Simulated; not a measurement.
# Rh3Cr3As3, PBE: a self-consistent calculation at fixed positions

Program: an electronic-structure code (development build), plane waves with its own PAW datasets. The cell is strained, with displaced atoms. It was generated, and needn't be a real material.

## Input

Lengths are in Å, energies in eV and positions fractional. Keys for the starting density, mixing and convergence are left out.

```yaml
crystal:
  lattice:
    - [6.503699, -0.063305, 0.064211]
    - [-3.306674, 5.714593, -0.09557]
    - [0.037396, -0.042679, 3.828065]
  atoms:
    - { symbol: Rh, position: [0.234272, 0.961671, 0.007386] }
    - { symbol: Rh, position: [0.750451, 0.69322, 0.006195] }
    - { symbol: Rh, position: [0.038404, 0.278807, 0.992289] }
    - { symbol: Cr, position: [0.600118, 0.009156, 0.525331] }
    - { symbol: Cr, position: [0.428529, 0.418185, 0.519614] }
    - { symbol: Cr, position: [0.934514, 0.592059, 0.497334] }
    - { symbol: As, position: [0.981636, 0.995993, 0.489232] }
    - { symbol: As, position: [0.337068, 0.692877, 0.028597] }
    - { symbol: As, position: [0.647025, 0.3207, 0.045331] }
kpoints:
  mp_grid: { grid: [3, 3, 5], shift: [0.5, 0.5, 0.0] }
magnetization:
  spin_polarized: false
scf:
  occupations: { method: fermi_dirac }
  lower_state_search: "off"
hamiltonian:
  pseudopotentials: { kind: paw }
  xc: pbe
basis:
  ecutwfc: 420
```

## Result

- Free energy: -43908.9218 eV per cell, -4878.7691 eV per atom (its zero depends on the PAW datasets)
- Energy extrapolated to zero smearing: -43908.6866 eV per cell
- Valence electrons: 138
- k-points at the start of the run: 23
- Spin: not polarised

Electrons near each atom are the smooth valence density's integral over a sphere (radii in Å: Rh 1.40, Cr 1.40, As 1.40). The spheres may overlap, only waves up to 11 Å⁻¹ are summed, and the values aren't ionic charges.

| Atom | Electrons |
|---|---|
| Rh 1 | 16.54 |
| Rh 2 | 16.65 |
| Rh 3 | 16.27 |
| Cr 4 | 13.11 |
| Cr 5 | 13.12 |
| Cr 6 | 13.36 |
| As 7 | 14.43 |
| As 8 | 14.47 |
| As 9 | 14.61 |

Long-wave Fourier components of the smooth valence density, as its integral over the cell times exp(-iG·r), in electrons:

| h k l | d, Å | Re | Im |
|---|---|---|---|
| 1 -1 0 | 5.690 | 6.74 | -9.66 |
| 0 1 0 | 5.681 | 0.65 | 3.57 |
| 1 0 0 | 5.598 | 4.39 | 4.12 |
| 0 0 1 | 3.827 | 16.8 | -3.69 |
| 1 -2 0 | 3.300 | -9.12 | 3.02 |
| 2 -1 0 | 3.251 | 20.0 | 4.67 |
| 1 1 0 | 3.246 | 7.80 | -7.64 |
| 1 -1 1 | 3.217 | -11.2 | -0.56 |
| 0 1 -1 | 3.207 | -7.41 | 1.02 |
| 1 0 1 | 3.168 | -1.54 | -9.96 |
| 1 0 -1 | 3.151 | -2.66 | -9.99 |
| 0 1 1 | 3.142 | -5.46 | 3.79 |
| 1 -1 -1 | 3.135 | -4.75 | -3.46 |
| 2 -2 0 | 2.845 | -1.76 | -3.52 |

This state isn't known to be the ground state.
